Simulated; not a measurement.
# Ga14Cs2, a composed functional: a self-consistent calculation at fixed positions

Program: an electronic-structure code (development build), plane waves with its own PAW datasets. The cell is strained, with displaced atoms. It was generated, and needn't be a real material.

## Input

Lengths are in Å, energies in eV and positions fractional. Keys for the starting density, mixing and convergence are left out.

```yaml
crystal:
  lattice:
    - [6.588966, -0.016113, -0.031313]
    - [-3.308438, 5.728198, 0.026721]
    - [-3.344929, 1.933457, 9.668035]
  atoms:
    - { symbol: Ga, position: [0.47331, 0.54155, 0.380349] }
    - { symbol: Ga, position: [0.541402, 0.462949, 0.623317] }
    - { symbol: Ga, position: [0.210051, 0.784676, 0.231067] }
    - { symbol: Ga, position: [0.220836, 0.215996, 0.224719] }
    - { symbol: Ga, position: [0.794573, 0.796707, 0.230252] }
    - { symbol: Ga, position: [0.787781, 0.211775, 0.77658] }
    - { symbol: Ga, position: [0.211869, 0.210579, 0.773321] }
    - { symbol: Ga, position: [0.783713, 0.794768, 0.769053] }
    - { symbol: Ga, position: [0.825607, 0.187629, 0.056889] }
    - { symbol: Ga, position: [0.810447, 0.578071, 0.042349] }
    - { symbol: Ga, position: [0.425, 0.195324, 0.050331] }
    - { symbol: Ga, position: [0.198896, 0.822412, 0.94458] }
    - { symbol: Ga, position: [0.564027, 0.810108, 0.949767] }
    - { symbol: Ga, position: [0.194414, 0.426292, 0.954992] }
    - { symbol: Cs, position: [0.81171, 0.189609, 0.417168] }
    - { symbol: Cs, position: [0.191735, 0.801577, 0.585397] }
kpoints:
  mp_grid: { grid: [3, 3, 2], shift: [0.5, 0.0, 0.5] }
magnetization:
  spin_polarized: false
scf:
  occupations: { method: methfessel_paxton, width: 0.034 }
  lower_state_search: "off"
hamiltonian:
  pseudopotentials: { kind: paw }
  xc: { exchange: { rpbe: 0.7, pbe: 0.3 }, correlation: pbe }
basis:
  ecutwfc: 420
```

## Result

- Free energy: -64372.7311 eV per cell, -4023.2957 eV per atom (its zero depends on the PAW datasets)
- Energy extrapolated to zero smearing: -64372.7308 eV per cell
- Valence electrons: 200
- k-points at the start of the run: 9
- Spin: not polarised

Electrons near each atom are the smooth valence density's integral over a sphere (radii in Å: Ga 1.40, Cs 1.40). The spheres may overlap, only waves up to 11 Å⁻¹ are summed, and the values aren't ionic charges.

| Atom | Electrons |
|---|---|
| Ga 1 | 12.06 |
| Ga 2 | 12.08 |
| Ga 3 | 11.93 |
| Ga 4 | 12.05 |
| Ga 5 | 11.99 |
| Ga 6 | 11.97 |
| Ga 7 | 12.00 |
| Ga 8 | 12.00 |
| Ga 9 | 12.25 |
| Ga 10 | 12.19 |
| Ga 11 | 12.25 |
| Ga 12 | 12.25 |
| Ga 13 | 12.27 |
| Ga 14 | 12.30 |
| Cs 15 | 6.74 |
| Cs 16 | 6.75 |

Long-wave Fourier components of the smooth valence density, as its integral over the cell times exp(-iG·r), in electrons:

| h k l | d, Å | Re | Im |
|---|---|---|---|
| 0 0 1 | 9.648 | 49.7 | 0.35 |
| 1 -1 -1 | 5.624 | -6.54 | 1.72 |
| 0 1 0 | 5.607 | -3.90 | 0.01 |
| 1 0 0 | 5.584 | -5.66 | -0.69 |
| 0 1 1 | 5.327 | 20.6 | -1.44 |
| 1 0 -1 | 5.313 | 20.7 | -1.23 |
| 1 -1 0 | 5.302 | 25.3 | 1.07 |
| 0 0 2 | 4.824 | -3.95 | 0.70 |
| 1 -1 -2 | 4.510 | -1.56 | 1.93 |
| 0 1 -1 | 4.479 | 2.32 | -1.76 |
| 1 0 1 | 4.463 | 0.82 | -3.19 |
| 0 1 2 | 4.077 | -28.2 | 0.55 |
| 1 0 -2 | 4.074 | -24.2 | 0.31 |
| 1 -1 1 | 4.049 | -21.4 | 0.39 |

This state isn't known to be the ground state.
